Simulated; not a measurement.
# F6CdTi, HSE06: a self-consistent calculation at fixed positions

Program: an electronic-structure code (development build), plane waves with its own PAW datasets. The cell is strained, with displaced atoms. It was generated, and needn't be a real material.

## Input

Lengths are in Å, energies in eV and positions fractional. Keys for the starting density, mixing and convergence are left out.

```yaml
crystal:
  lattice:
    - [5.25395, -0.073269, 0.127652]
    - [-2.690428, 4.774343, -0.076216]
    - [-2.535478, 1.603245, 4.4648]
  atoms:
    - { symbol: F, position: [0.393971, 0.971863, 0.195772] }
    - { symbol: F, position: [0.034051, 0.209885, 0.211791] }
    - { symbol: F, position: [0.790426, 0.615347, 0.224081] }
    - { symbol: F, position: [0.628942, 0.042852, 0.789398] }
    - { symbol: F, position: [0.961186, 0.786361, 0.797806] }
    - { symbol: F, position: [0.212904, 0.391156, 0.785277] }
    - { symbol: Cd, position: [0.987851, 0.99283, 0.992449] }
    - { symbol: Ti, position: [0.494844, 0.491003, 0.498676] }
kpoints:
  mp_grid: { grid: [3, 2, 2], shift: [0, 0, 0] }
magnetization:
  spin_polarized: false
scf:
  occupations: { method: methfessel_paxton, width: 0.034 }
hamiltonian:
  pseudopotentials: { kind: paw }
  xc: hse06
basis:
  ecutwfc: 420
```

## Result

The hybrid ran on the mesh above. Its free energy and density were then corrected to a 4×4×4 mesh, by adding the change that a PBE run showed between the two meshes.

- Free energy: -15599.5701 eV per cell, -1949.9463 eV per atom (its zero depends on the PAW datasets)
- Valence electrons: 74
- k-points at the start of the run: 8
- Spin: not polarised

Electrons near each atom are the smooth valence density's integral over a sphere (radii in Å: F 0.96, Cd 1.40, Ti 1.40). The spheres may overlap, only waves up to 11 Å⁻¹ are summed, and the values aren't ionic charges.

| Atom | Electrons |
|---|---|
| F 1 | 6.72 |
| F 2 | 6.73 |
| F 3 | 6.77 |
| F 4 | 6.80 |
| F 5 | 6.80 |
| F 6 | 6.74 |
| Cd 7 | 20.72 |
| Ti 8 | 9.83 |

Long-wave Fourier components of the smooth valence density, as the integral over the cell of the density times exp(-iG·r), in electrons:

| h k l | d, Å | Re | Im |
|---|---|---|---|
| 0 0 1 | 4.529 | 17.0 | 0.67 |
| 0 1 0 | 4.479 | 13.3 | -0.11 |
| 1 0 0 | 4.358 | 13.5 | 1.73 |
| 1 -1 -1 | 4.335 | 13.1 | -0.04 |
| 1 -1 0 | 3.918 | 23.8 | 0.61 |
| 0 1 1 | 3.877 | 24.6 | 1.81 |
| 1 0 -1 | 3.705 | 22.8 | 0.03 |
| 1 0 1 | 2.773 | 21.1 | 1.65 |
| 0 1 -1 | 2.766 | 22.3 | 0.60 |
| 1 -2 -1 | 2.739 | 4.50 | -1.88 |
| 1 -1 -2 | 2.684 | 19.5 | -2.89 |
| 1 1 0 | 2.674 | 4.53 | 3.01 |
| 2 -1 -1 | 2.624 | 4.21 | 1.64 |
| 1 -1 1 | 2.393 | 0.29 | 0.73 |

This state isn't known to be the ground state.
